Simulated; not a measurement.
# La2SbMnO6, PBEsol with spin-orbit coupling: a self-consistent calculation at fixed positions

Program: an electronic-structure code (development build), plane waves with its own PAW datasets. The cell is a known structure type with other elements put in, at an estimated volume. It was generated, and needn't be a real material.

## Input

Lengths are in Å, energies in eV and positions fractional. Keys for the starting density, mixing and convergence are left out.

```yaml
crystal:
  lattice:
    - [2.786347, 1.608697, 4.491688]
    - [-2.786347, 1.608697, 4.491688]
    - [0.0, -3.217393, 4.491688]
  atoms:
    - { symbol: La, position: [0.752, 0.752, 0.752] }
    - { symbol: Sb, position: [0.503, 0.503, 0.503] }
    - { symbol: Mn, position: [0.0, 0.0, 0.0] }
    - { symbol: O, position: [0.69, 0.255, 0.789] }
    - { symbol: O, position: [0.789, 0.69, 0.255] }
    - { symbol: O, position: [0.255, 0.789, 0.69] }
    - { symbol: O, position: [0.208, 0.324, 0.735] }
    - { symbol: O, position: [0.735, 0.208, 0.324] }
    - { symbol: O, position: [0.324, 0.735, 0.208] }
    - { symbol: La, position: [0.248, 0.248, 0.248] }
kpoints:
  mp_grid: { grid: [4, 4, 4], shift: [0.5, 0.5, 0.5] }
magnetization:
  noncollinear: true
  spin_orbit: true
scf:
  occupations: { method: fermi_dirac }
hamiltonian:
  pseudopotentials: { kind: paw_fr }
  xc: pbesol
basis:
  ecutwfc: 420
```

## Result

- Free energy: -25982.6029 eV per cell, -2598.2603 eV per atom (its zero depends on the PAW datasets)
- Energy extrapolated to zero smearing: -25982.5657 eV per cell
- Valence electrons: 88
- k-points at the start of the run: 12
- Spin: spinor wavefunctions, with every site's spin moment under 0.01 μB

Electrons near each atom are the smooth valence density's integral over a sphere (radii in Å: La 1.40, Sb 1.40, Mn 1.40, O 0.95). The spheres may overlap, only waves up to 11 Å⁻¹ are summed, and the values aren't ionic charges.

| Atom | Electrons |
|---|---|
| La 1 | 8.23 |
| Sb 2 | 15.09 |
| Mn 3 | 14.89 |
| O 4 | 5.79 |
| O 5 | 5.79 |
| O 6 | 5.79 |
| O 7 | 5.78 |
| O 8 | 5.78 |
| O 9 | 5.78 |
| La 10 | 8.21 |

Long-wave Fourier components of the smooth valence density, as its integral over the cell times exp(-iG·r), in electrons:

| h k l | d, Å | Re | Im |
|---|---|---|---|
| 0 0 1 | 4.543 | -0.90 | 0.41 |
| 1 0 0 | 4.543 | -0.90 | 0.41 |
| 0 1 0 | 4.543 | -0.90 | 0.41 |
| 1 1 1 | 4.492 | -2.54 | 0.61 |
| 1 0 1 | 3.923 | 20.0 | 0.23 |
| 0 1 1 | 3.923 | 20.0 | 0.23 |
| 1 1 0 | 3.923 | 20.0 | 0.23 |
| 1 -1 0 | 2.786 | 16.0 | 0.75 |
| 0 1 -1 | 2.786 | 16.0 | 0.75 |
| 1 0 -1 | 2.786 | 16.0 | -0.75 |
| 1 1 2 | 2.762 | 17.8 | -0.09 |
| 2 1 1 | 2.762 | 17.8 | -0.09 |
| 1 2 1 | 2.762 | 17.8 | -0.09 |
| 1 -1 1 | 2.375 | 2.79 | -0.50 |

A later search on this cell and these settings reached a state 73 meV per atom lower, so the state above isn't the ground state.
